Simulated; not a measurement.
# Sn4S4, r2SCAN: a self-consistent calculation at fixed positions

Program: an electronic-structure code (development build), plane waves with its own PAW datasets. The cell is a known structure type with other elements put in, at an estimated volume. It was generated, and needn't be a real material.

## Input

Lengths are in Å, energies in eV and positions fractional. Keys for the starting density, mixing and convergence are left out.

```yaml
crystal:
  lattice:
    - [5.299221, 0.0, 0.0]
    - [0.0, 4.450873, 0.0]
    - [2.474624, 0.0, 9.578617]
  atoms:
    - { symbol: Sn, position: [0.7487, 0.0475, 0.0778] }
    - { symbol: Sn, position: [0.7513, 0.5475, 0.4222] }
    - { symbol: Sn, position: [0.2513, 0.9525, 0.9222] }
    - { symbol: Sn, position: [0.2487, 0.4525, 0.5778] }
    - { symbol: S, position: [0.09608, 0.121, 0.10635] }
    - { symbol: S, position: [0.40392, 0.621, 0.39365] }
    - { symbol: S, position: [0.90392, 0.879, 0.89365] }
    - { symbol: S, position: [0.59608, 0.379, 0.60635] }
kpoints:
  mp_grid: { grid: [4, 4, 2], shift: [0.5, 0.5, 0.0] }
magnetization:
  spin_polarized: false
scf:
  occupations: { method: fermi_dirac }
  lower_state_search: "off"
hamiltonian:
  pseudopotentials: { kind: paw }
  xc: r2scan
basis:
  ecutwfc: 500
```

## Result

- Free energy: -27754.7992 eV per cell, -3469.3499 eV per atom (its zero depends on the PAW datasets)
- Energy extrapolated to zero smearing: -27754.7297 eV per cell
- Valence electrons: 80
- k-points at the start of the run: 8
- Spin: not polarised

Electrons near each atom are the smooth valence density's integral over a sphere (radii in Å: Sn 1.40, S 1.32). The spheres may overlap, only waves up to 11 Å⁻¹ are summed, and the values aren't ionic charges.

| Atom | Electrons |
|---|---|
| Sn 1 | 13.35 |
| Sn 2 | 13.35 |
| Sn 3 | 13.35 |
| Sn 4 | 13.35 |
| S 5 | 6.38 |
| S 6 | 6.38 |
| S 7 | 6.38 |
| S 8 | 6.38 |

Long-wave Fourier components of the smooth valence density, as the integral over the cell of the density times exp(-iG·r), in electrons:

| h k l | d, Å | Re | Im |
|---|---|---|---|
| 1 0 1 | 5.083 | 25.7 | 0.00 |
| 0 0 2 | 4.789 | 28.2 | 0.00 |
| 1 0 -1 | 4.115 | -3.58 | 0.00 |
| 0 1 1 | 4.036 | 42.7 | 0.00 |
| 0 1 -1 | 4.036 | 42.7 | 0.00 |
| 1 1 0 | 3.362 | 7.28 | 0.00 |
| 1 -1 0 | 3.362 | 7.28 | 0.00 |
| 1 1 1 | 3.349 | 1.06 | 0.00 |
| 1 -1 1 | 3.349 | -1.06 | 0.00 |
| 0 1 2 | 3.260 | -17.0 | 0.00 |
| 0 1 -2 | 3.260 | 17.0 | 0.00 |
| 1 0 3 | 3.078 | 23.9 | 0.00 |
| 1 1 -1 | 3.021 | 8.81 | 0.00 |
| 1 -1 -1 | 3.021 | -8.81 | 0.00 |

This state isn't known to be the ground state.
